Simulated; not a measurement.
# LiCs2F6Ga, PBE: a self-consistent calculation at fixed positions

Program: an electronic-structure code (development build), plane waves with its own PAW datasets. The cell is strained, with displaced atoms. It was generated, and needn't be a real material.

## Input

Lengths are in Å, energies in eV and positions fractional. Keys for the starting density, mixing and convergence are left out.

```yaml
crystal:
  lattice:
    - [3.044575, 5.328263, -0.012996]
    - [-3.139762, 5.383219, -0.05161]
    - [0.031428, -0.030358, 5.118203]
  atoms:
    - { symbol: Li, position: [0.0055, 0.960839, 0.511016] }
    - { symbol: Cs, position: [0.330587, 0.313533, 0.279075] }
    - { symbol: Cs, position: [0.653084, 0.691464, 0.753638] }
    - { symbol: F, position: [0.119367, 0.174325, 0.743481] }
    - { symbol: F, position: [0.719579, 0.145183, 0.788061] }
    - { symbol: F, position: [0.102462, 0.740048, 0.765281] }
    - { symbol: F, position: [0.296274, 0.845849, 0.26009] }
    - { symbol: F, position: [0.858768, 0.835891, 0.194916] }
    - { symbol: F, position: [0.849523, 0.292584, 0.230258] }
    - { symbol: Ga, position: [0.017014, 0.01272, 0.013293] }
kpoints:
  mp_grid: { grid: [4, 4, 4], shift: [0.0, 0.5, 0.0] }
magnetization:
  spin_polarized: false
scf:
  occupations: { method: gaussian, width: 0.0592 }
  lower_state_search: "off"
hamiltonian:
  pseudopotentials: { kind: paw }
  xc: pbe
basis:
  ecutwfc: 420
```

## Result

- Free energy: -20190.1821 eV per cell, -2019.0182 eV per atom (its zero depends on the PAW datasets)
- Energy extrapolated to zero smearing: -20190.1821 eV per cell
- Valence electrons: 76
- k-points at the start of the run: 32
- Spin: not polarised

Electrons near each atom are the smooth valence density's integral over a sphere (radii in Å: Li 1.40, Cs 1.40, F 0.96, Ga 1.40). The spheres may overlap, only waves up to 11 Å⁻¹ are summed, and the values aren't ionic charges.

| Atom | Electrons |
|---|---|
| Li 1 | 3.69 |
| Cs 2 | 6.70 |
| Cs 3 | 6.70 |
| F 4 | 6.69 |
| F 5 | 6.72 |
| F 6 | 6.73 |
| F 7 | 6.70 |
| F 8 | 6.70 |
| F 9 | 6.71 |
| Ga 10 | 12.80 |

Long-wave Fourier components of the smooth valence density, as its integral over the cell times exp(-iG·r), in electrons:

| h k l | d, Å | Re | Im |
|---|---|---|---|
| 0 1 0 | 5.396 | 20.8 | -0.01 |
| 1 1 0 | 5.355 | 18.2 | -1.71 |
| 1 0 0 | 5.314 | 21.9 | 0.65 |
| 0 0 1 | 5.118 | 12.1 | -0.36 |
| 0 1 -1 | 3.744 | 9.32 | -0.75 |
| 1 1 -1 | 3.722 | 9.84 | 1.02 |
| 1 0 1 | 3.695 | 8.05 | 5.25 |
| 0 1 1 | 3.683 | 9.54 | 0.57 |
| 1 1 1 | 3.678 | 7.81 | 0.09 |
| 1 0 -1 | 3.678 | 11.5 | 1.96 |
| 1 2 0 | 3.115 | 6.85 | -0.86 |
| 1 -1 0 | 3.092 | 8.72 | -0.74 |
| 2 1 0 | 3.068 | 7.51 | 0.12 |
| 0 2 0 | 2.698 | -11.7 | 1.76 |

This state isn't known to be the ground state.
